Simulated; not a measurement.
# Fe2Cl2O2, a composed functional: a self-consistent calculation at fixed positions

Program: an electronic-structure code (development build), plane waves with its own PAW datasets. The cell is strained, with displaced atoms. It was generated, and needn't be a real material.

## Input

Lengths are in Å, energies in eV and positions fractional. Keys for the starting density, mixing and convergence are left out.

```yaml
crystal:
  lattice:
    - [3.851385, -0.016392, -0.119901]
    - [-0.03344, 7.696478, -0.237163]
    - [-0.105512, -0.102306, 3.383539]
  atoms:
    - { symbol: Fe, position: [0.974278, 0.112986, 0.508329], spin: 4.0 }
    - { symbol: Fe, position: [0.51795, 0.880954, 0.996341], spin: 4.0 }
    - { symbol: Cl, position: [0.039098, 0.295431, 0.06319] }
    - { symbol: Cl, position: [0.506361, 0.700414, 0.470475] }
    - { symbol: O, position: [0.018868, 0.893146, 0.972331] }
    - { symbol: O, position: [0.516219, 0.096127, 0.485715] }
kpoints:
  mp_grid: { grid: [3, 1, 3], shift: [0, 0, 0] }
magnetization:
  spin_polarized: true
scf:
  occupations: { method: fermi_dirac }
hamiltonian:
  pseudopotentials: { kind: paw }
  xc: { exchange: pbesol, correlation: pbesol, exx: { coeff: 0.094 } }
total_charge: -1
basis:
  ecutwfc: 420
```

## Result

The hybrid ran on the mesh above. Its free energy and density were then corrected to a 5×3×5 mesh, by adding the change that a PBEsol run showed between the two meshes.

- Free energy: -12145.9948 eV per cell, -2024.3325 eV per atom (its zero depends on the PAW datasets)
- Valence electrons: 59
- k-points at the start of the run: 5
- Spin: collinear
- Total spin moment of the cell: about 7.5 μB

Electrons near each atom are the smooth valence density's integral over a sphere (radii in Å: Fe 1.40, Cl 1.28, O 0.95). The spheres may overlap, only waves up to 11 Å⁻¹ are summed, and the values aren't ionic charges. The spin moments are the program's own, from other spheres that don't overlap.

| Atom | Electrons | Spin moment, μB |
|---|---|---|
| Fe 1 | 16.22 | 2.67 |
| Fe 2 | 16.08 | 2.85 |
| Cl 3 | 6.44 | 0.09 |
| Cl 4 | 6.45 | 0.09 |
| O 5 | 5.67 | 0.19 |
| O 6 | 5.71 | 0.19 |

Long-wave Fourier components of the smooth valence density, as its integral over the cell times exp(-iG·r), in electrons:

| h k l | d, Å | Re | Im |
|---|---|---|---|
| 0 1 0 | 7.685 | 27.9 | 0.69 |
| 1 0 0 | 3.846 | -0.21 | 2.49 |
| 0 2 0 | 3.843 | -1.97 | 0.10 |
| 1 -1 0 | 3.455 | 0.32 | 20.8 |
| 1 1 0 | 3.423 | 0.07 | -15.3 |
| 0 0 1 | 3.374 | -0.29 | -1.06 |
| 0 1 -1 | 3.162 | 0.92 | 12.4 |
| 0 1 1 | 3.022 | -1.55 | 15.4 |
| 1 -2 0 | 2.734 | -1.62 | 10.7 |
| 1 2 0 | 2.703 | 2.09 | -8.90 |
| 1 0 -1 | 2.619 | -7.13 | -2.97 |
| 0 2 -1 | 2.616 | -0.81 | 29.8 |
| 0 3 0 | 2.562 | -10.3 | -0.79 |
| 1 1 -1 | 2.510 | -11.4 | -2.35 |

This state isn't known to be the ground state.
